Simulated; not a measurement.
# Sb4Se4I4, PBE: a self-consistent calculation at fixed positions

Program: an electronic-structure code (development build), plane waves with its own PAW datasets. The cell is strained, with displaced atoms. It was generated, and needn't be a real material.

## Input

Lengths are in Å, energies in eV and positions fractional. Keys for the starting density, mixing and convergence are left out.

```yaml
crystal:
  lattice:
    - [8.620276, 0.060367, -0.067611]
    - [0.028643, 4.185686, -0.034829]
    - [-0.080934, -0.087869, 10.343771]
  atoms:
    - { symbol: Sb, position: [0.109854, 0.298218, 0.125932] }
    - { symbol: Sb, position: [0.378301, 0.758951, 0.618887] }
    - { symbol: Sb, position: [0.610135, 0.261227, 0.3898] }
    - { symbol: Sb, position: [0.883615, 0.730892, 0.87492] }
    - { symbol: Se, position: [0.828524, 0.277932, 0.05214] }
    - { symbol: Se, position: [0.664904, 0.758803, 0.538095] }
    - { symbol: Se, position: [0.334082, 0.287058, 0.458306] }
    - { symbol: Se, position: [0.162438, 0.774382, 0.971282] }
    - { symbol: I, position: [0.511577, 0.24538, 0.83082] }
    - { symbol: I, position: [0.976175, 0.77606, 0.332527] }
    - { symbol: I, position: [0.014052, 0.246064, 0.681297] }
    - { symbol: I, position: [0.492305, 0.763309, 0.158357] }
kpoints:
  mp_grid: { grid: [2, 4, 2], shift: [0.5, 0.5, 0.5] }
magnetization:
  spin_polarized: false
scf:
  occupations: { method: fermi_dirac }
  lower_state_search: "off"
hamiltonian:
  pseudopotentials: { kind: paw }
  xc: pbe
basis:
  ecutwfc: 420
```

## Result

- Free energy: -77868.6931 eV per cell, -6489.0578 eV per atom (its zero depends on the PAW datasets)
- Energy extrapolated to zero smearing: -77868.6925 eV per cell
- Valence electrons: 192
- k-points at the start of the run: 8
- Spin: not polarised

Electrons near each atom are the smooth valence density's integral over a sphere (radii in Å: Sb 1.40, Se 1.40, I 1.40). The spheres may overlap, only waves up to 11 Å⁻¹ are summed, and the values aren't ionic charges.

| Atom | Electrons |
|---|---|
| Sb 1 | 13.01 |
| Sb 2 | 12.96 |
| Sb 3 | 13.05 |
| Sb 4 | 12.93 |
| Se 5 | 15.00 |
| Se 6 | 15.08 |
| Se 7 | 15.11 |
| Se 8 | 15.06 |
| I 9 | 15.05 |
| I 10 | 15.06 |
| I 11 | 15.07 |
| I 12 | 15.05 |

Long-wave Fourier components of the smooth valence density, as its integral over the cell times exp(-iG·r), in electrons:

| h k l | d, Å | Re | Im |
|---|---|---|---|
| 0 0 1 | 10.342 | 0.51 | -0.84 |
| 1 0 0 | 8.619 | -0.13 | 1.42 |
| 1 0 -1 | 6.672 | 26.7 | 0.83 |
| 1 0 1 | 6.571 | 28.8 | -0.78 |
| 0 0 2 | 5.171 | 21.6 | -2.63 |
| 1 0 -2 | 4.465 | 6.11 | -0.58 |
| 1 0 2 | 4.404 | -16.9 | -0.96 |
| 2 0 0 | 4.309 | 30.8 | 0.43 |
| 0 1 0 | 4.185 | -3.45 | 0.61 |
| 2 0 -1 | 4.000 | 12.1 | -2.61 |
| 2 0 1 | 3.956 | -8.51 | -0.73 |
| 0 1 -1 | 3.902 | -3.24 | -1.53 |
| 0 1 1 | 3.857 | 0.38 | 2.83 |
| 1 1 0 | 3.785 | -1.90 | 0.76 |

This state isn't known to be the ground state.
